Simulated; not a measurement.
# Ga4Sr4Sn4, r2SCAN: a self-consistent calculation at fixed positions

Program: an electronic-structure code (development build), plane waves with its own PAW datasets. The cell is strained, with displaced atoms. It was generated, and needn't be a real material.

## Input

Lengths are in Å, energies in eV and positions fractional. Keys for the starting density, mixing and convergence are left out.

```yaml
crystal:
  lattice:
    - [4.437773, -0.011362, -0.053384]
    - [-2.228726, 4.01039, 0.030412]
    - [-0.218885, 0.017609, 18.888727]
  atoms:
    - { symbol: Ga, position: [0.299745, 0.633607, 0.173136] }
    - { symbol: Ga, position: [0.716057, 0.356163, 0.657564] }
    - { symbol: Ga, position: [0.372208, 0.662241, 0.339894] }
    - { symbol: Ga, position: [0.722865, 0.331216, 0.841094] }
    - { symbol: Sr, position: [0.930624, 0.939314, 0.01788] }
    - { symbol: Sr, position: [0.030816, 0.955234, 0.507484] }
    - { symbol: Sn, position: [0.353979, 0.705691, 0.602976] }
    - { symbol: Sn, position: [0.715068, 0.399844, 0.108284] }
    - { symbol: Sn, position: [0.369599, 0.665359, 0.897655] }
    - { symbol: Sn, position: [0.701516, 0.341291, 0.391642] }
    - { symbol: Sr, position: [0.970502, 0.946763, 0.237547] }
    - { symbol: Sr, position: [0.093881, 0.060968, 0.733671] }
kpoints:
  mp_grid: { grid: [5, 5, 1], shift: [0.5, 0.5, 0.5] }
magnetization:
  spin_polarized: false
scf:
  occupations: { method: fermi_dirac, width: 0.0103 }
  lower_state_search: "off"
hamiltonian:
  pseudopotentials: { kind: paw }
  xc: r2scan
basis:
  ecutwfc: 500
```

## Result

- Free energy: -53540.8410 eV per cell, -4461.7368 eV per atom (its zero depends on the PAW datasets)
- Energy extrapolated to zero smearing: -53540.8409 eV per cell
- Valence electrons: 148
- k-points at the start of the run: 13
- Spin: not polarised

Electrons near each atom are the smooth valence density's integral over a sphere (radii in Å: Ga 1.40, Sr 1.40, Sn 1.40). The spheres may overlap, only waves up to 11 Å⁻¹ are summed, and the values aren't ionic charges.

| Atom | Electrons |
|---|---|
| Ga 1 | 12.11 |
| Ga 2 | 12.04 |
| Ga 3 | 11.94 |
| Ga 4 | 11.88 |
| Sr 5 | 8.11 |
| Sr 6 | 8.07 |
| Sn 7 | 12.42 |
| Sn 8 | 12.45 |
| Sn 9 | 12.28 |
| Sn 10 | 12.30 |
| Sr 11 | 8.14 |
| Sr 12 | 8.10 |

Long-wave Fourier components of the smooth valence density, as its integral over the cell times exp(-iG·r), in electrons:

| h k l | d, Å | Re | Im |
|---|---|---|---|
| 0 0 1 | 18.885 | -1.25 | -2.11 |
| 0 0 2 | 9.442 | -9.74 | -5.19 |
| 0 0 3 | 6.295 | 0.25 | 3.42 |
| 0 0 4 | 4.721 | -38.4 | 2.29 |
| 0 1 0 | 4.005 | -22.6 | 7.07 |
| 0 1 1 | 3.919 | 9.35 | 4.88 |
| 0 1 -1 | 3.916 | -17.0 | -3.86 |
| 1 -1 0 | 3.889 | -18.4 | 0.65 |
| 1 0 0 | 3.873 | -10.3 | 6.25 |
| 1 -1 -1 | 3.826 | -4.85 | 7.46 |
| 1 0 -1 | 3.809 | 8.17 | 4.27 |
| 1 -1 1 | 3.793 | 10.9 | -1.92 |
| 1 0 1 | 3.779 | -4.03 | 3.98 |
| 0 0 5 | 3.777 | 2.53 | -1.07 |

This state isn't known to be the ground state.
